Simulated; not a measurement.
# CrS2LiSe, a composed functional: a self-consistent calculation at fixed positions

Program: an electronic-structure code (development build), plane waves with its own PAW datasets. The cell is a crystal's, with a point defect. It was generated, and needn't be a real material.

## Input

Lengths are in Å, energies in eV and positions fractional. Keys for the starting density, mixing and convergence are left out.

```yaml
crystal:
  lattice:
    - [1.890591, 3.286661, 0.032523]
    - [-1.947648, 3.319602, 0.013535]
    - [0.033076, 0.04632, 6.901264]
  atoms:
    - { symbol: Cr, position: [0.981558, 0.047757, 0.034133], spin: 3.0 }
    - { symbol: S, position: [0.296201, 0.386948, 0.227266], spin: 0.0 }
    - { symbol: S, position: [0.658625, 0.657435, 0.775543], spin: 0.0 }
    - { symbol: Li, position: [0.013817, 0.017964, 0.498203], spin: 0.0 }
    - { symbol: Se, position: [0.696914, 0.590208, 0.292587], spin: 0.0 }
kpoints:
  mp_grid: { grid: [3, 3, 2], shift: [0, 0, 0] }
magnetization:
  spin_polarized: true
scf:
  occupations: { method: methfessel_paxton, width: 0.0165 }
hamiltonian:
  pseudopotentials: { kind: paw }
  xc: { exchange: pbesol, correlation: pbesol, exx: { coeff: 0.174 } }
basis:
  ecutwfc: 420
```

## Result

The hybrid ran on the mesh above. Its free energy and density were then corrected to a 6×5×3 mesh, by adding the change that a PBEsol run showed between the two meshes.

- Free energy: -10767.6642 eV per cell, -2153.5328 eV per atom (its zero depends on the PAW datasets)
- Valence electrons: 45
- k-points at the start of the run: 10
- Spin: collinear
- Total spin moment of the cell: about 3.7 μB

Electrons near each atom are the smooth valence density's integral over a sphere (radii in Å: Cr 1.40, S 1.32, Li 1.40, Se 1.40). The spheres may overlap, only waves up to 11 Å⁻¹ are summed, and the values aren't ionic charges. The spin moments are the program's own, from other spheres that don't overlap.

| Atom | Electrons | Spin moment, μB |
|---|---|---|
| Cr 1 | 12.99 | 3.41 |
| S 2 | 6.00 | -0.10 |
| S 3 | 5.12 | -0.31 |
| Li 4 | 2.68 | 0.00 |
| Se 5 | 15.82 | -0.05 |

Long-wave Fourier components of the smooth valence density, as its integral over the cell times exp(-iG·r), in electrons:

| h k l | d, Å | Re | Im |
|---|---|---|---|
| 0 0 1 | 6.901 | 7.57 | -16.7 |
| 0 0 2 | 3.450 | -5.15 | 1.95 |
| 0 1 0 | 3.344 | -2.41 | 3.60 |
| 1 1 0 | 3.303 | 6.48 | -13.5 |
| 1 0 0 | 3.294 | 5.43 | 11.5 |
| 0 1 -1 | 3.011 | 7.71 | -11.3 |
| 0 1 1 | 3.007 | 10.0 | 3.50 |
| 1 1 1 | 2.995 | 1.60 | 1.91 |
| 1 0 1 | 2.990 | 13.4 | -0.81 |
| 1 1 -1 | 2.963 | 13.4 | 1.05 |
| 1 0 -1 | 2.955 | 2.23 | -2.28 |
| 0 1 -2 | 2.403 | 21.2 | 0.25 |
| 1 1 2 | 2.402 | 16.6 | 1.60 |
| 1 0 2 | 2.401 | 7.67 | -11.5 |

This state isn't known to be the ground state.
